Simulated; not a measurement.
# Sr2F2H2, PBE: a self-consistent calculation at fixed positions

Program: an electronic-structure code (development build), plane waves with its own PAW datasets. The cell is a known structure type with other elements put in, then strained and with its atoms displaced. It was generated, and needn't be a real material.

## Input

Lengths are in Å, energies in eV and positions fractional. Keys for the starting density, mixing and convergence are left out.

```yaml
crystal:
  lattice:
    - [3.747263, 0.002824, -0.012603]
    - [0.002824, 3.786869, -0.012449]
    - [-0.021371, -0.02111, 6.013509]
  atoms:
    - { symbol: Sr, position: [0.254743, 0.259145, 0.189611] }
    - { symbol: Sr, position: [0.74588, 0.714574, 0.780536] }
    - { symbol: F, position: [0.273586, 0.254966, 0.643657] }
    - { symbol: F, position: [0.741362, 0.751908, 0.367883] }
    - { symbol: H, position: [0.729417, 0.240771, 0.003928] }
    - { symbol: H, position: [0.278129, 0.709301, 0.981266] }
kpoints:
  mp_grid: { grid: [5, 5, 3], shift: [0.0, 0.5, 0.0] }
magnetization:
  spin_polarized: false
scf:
  occupations: { method: fermi_dirac }
  lower_state_search: "off"
hamiltonian:
  pseudopotentials: { kind: paw }
  xc: pbe
basis:
  ecutwfc: 420
```

## Result

- Free energy: -8743.5717 eV per cell, -1457.2619 eV per atom (its zero depends on the PAW datasets)
- Energy extrapolated to zero smearing: -8743.5717 eV per cell
- Valence electrons: 36
- k-points at the start of the run: 38
- Spin: not polarised

Electrons near each atom are the smooth valence density's integral over a sphere (radii in Å: Sr 1.40, F 0.96, H 0.66). The spheres may overlap, only waves up to 11 Å⁻¹ are summed, and the values aren't ionic charges.

| Atom | Electrons |
|---|---|
| Sr 1 | 8.12 |
| Sr 2 | 8.11 |
| F 3 | 6.67 |
| F 4 | 6.67 |
| H 5 | 0.74 |
| H 6 | 0.74 |

Long-wave Fourier components of the smooth valence density, as its integral over the cell times exp(-iG·r), in electrons:

| h k l | d, Å | Re | Im |
|---|---|---|---|
| 0 0 1 | 6.013 | -2.19 | 0.83 |
| 0 1 0 | 3.787 | -1.94 | -0.15 |
| 1 0 0 | 3.747 | -1.85 | 0.08 |
| 0 1 -1 | 3.214 | 0.49 | -0.22 |
| 0 1 1 | 3.195 | -1.30 | -2.32 |
| 1 0 -1 | 3.190 | 1.18 | -0.80 |
| 1 0 1 | 3.170 | -0.36 | -1.67 |
| 0 0 2 | 3.007 | -7.79 | -1.17 |
| 1 1 0 | 2.666 | -16.6 | 0.27 |
| 1 -1 0 | 2.662 | 16.7 | -0.67 |
| 1 1 -1 | 2.446 | 5.47 | -0.06 |
| 1 -1 -1 | 2.434 | -7.09 | 0.02 |
| 1 -1 1 | 2.434 | -4.27 | 0.56 |
| 1 1 1 | 2.428 | 5.97 | -0.46 |

This state isn't known to be the ground state.
